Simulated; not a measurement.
# GaAs, revPBE: a self-consistent calculation at fixed positions

Program: an electronic-structure code (development build), plane waves with its own PAW datasets. The cell is a known structure type with other elements put in, at an estimated volume. It was generated, and needn't be a real material.

## Input

Lengths are in Å, energies in eV and positions fractional. Keys for the starting density, mixing and convergence are left out.

```yaml
crystal:
  lattice:
    - [0.0, 2.68069, 2.68069]
    - [2.68069, 0.0, 2.68069]
    - [2.68069, 2.68069, 0.0]
  atoms:
    - { symbol: Ga, position: [0.0, 0.0, 0.0] }
    - { symbol: As, position: [0.25, 0.25, 0.25] }
kpoints:
  mp_grid: { grid: [6, 6, 6], shift: [0.0, 0.0, 0.0] }
magnetization:
  spin_polarized: false
scf:
  occupations: { method: fermi_dirac }
  lower_state_search: "off"
hamiltonian:
  pseudopotentials: { kind: paw }
  xc: revpbe
basis:
  ecutwfc: 420
```

## Result

- Free energy: -8647.4506 eV per cell, -4323.7253 eV per atom (its zero depends on the PAW datasets)
- Energy extrapolated to zero smearing: -8647.4505 eV per cell
- Valence electrons: 28
- k-points at the start of the run: 16
- Spin: not polarised

Electrons near each atom are the smooth valence density's integral over a sphere (radii in Å: Ga 1.40, As 1.40). The spheres may overlap, only waves up to 11 Å⁻¹ are summed, and the values aren't ionic charges.

| Atom | Electrons |
|---|---|
| Ga 1 | 12.62 |
| As 2 | 14.54 |

Long-wave Fourier components of the smooth valence density, as its integral over the cell times exp(-iG·r), in electrons:

| h k l | d, Å | Re | Im |
|---|---|---|---|
| 0 0 1 | 3.095 | 9.25 | -10.3 |
| 0 1 0 | 3.095 | 9.25 | -10.3 |
| 1 0 0 | 3.095 | 9.25 | -10.3 |
| 1 1 1 | 3.095 | 9.25 | 10.3 |
| 0 1 1 | 2.681 | -0.81 | 0.00 |
| 1 0 1 | 2.681 | -0.81 | 0.00 |
| 1 1 0 | 2.681 | -0.81 | 0.00 |
| 1 2 1 | 1.895 | 13.4 | 0.00 |
| 2 1 1 | 1.895 | 13.4 | 0.00 |
| 0 1 -1 | 1.895 | 13.4 | 0.00 |
| 1 0 -1 | 1.895 | 13.4 | 0.00 |
| 1 1 2 | 1.895 | 13.4 | 0.00 |
| 1 -1 0 | 1.895 | 13.4 | 0.00 |
| 0 1 2 | 1.617 | 5.71 | 5.54 |

This state isn't known to be the ground state.
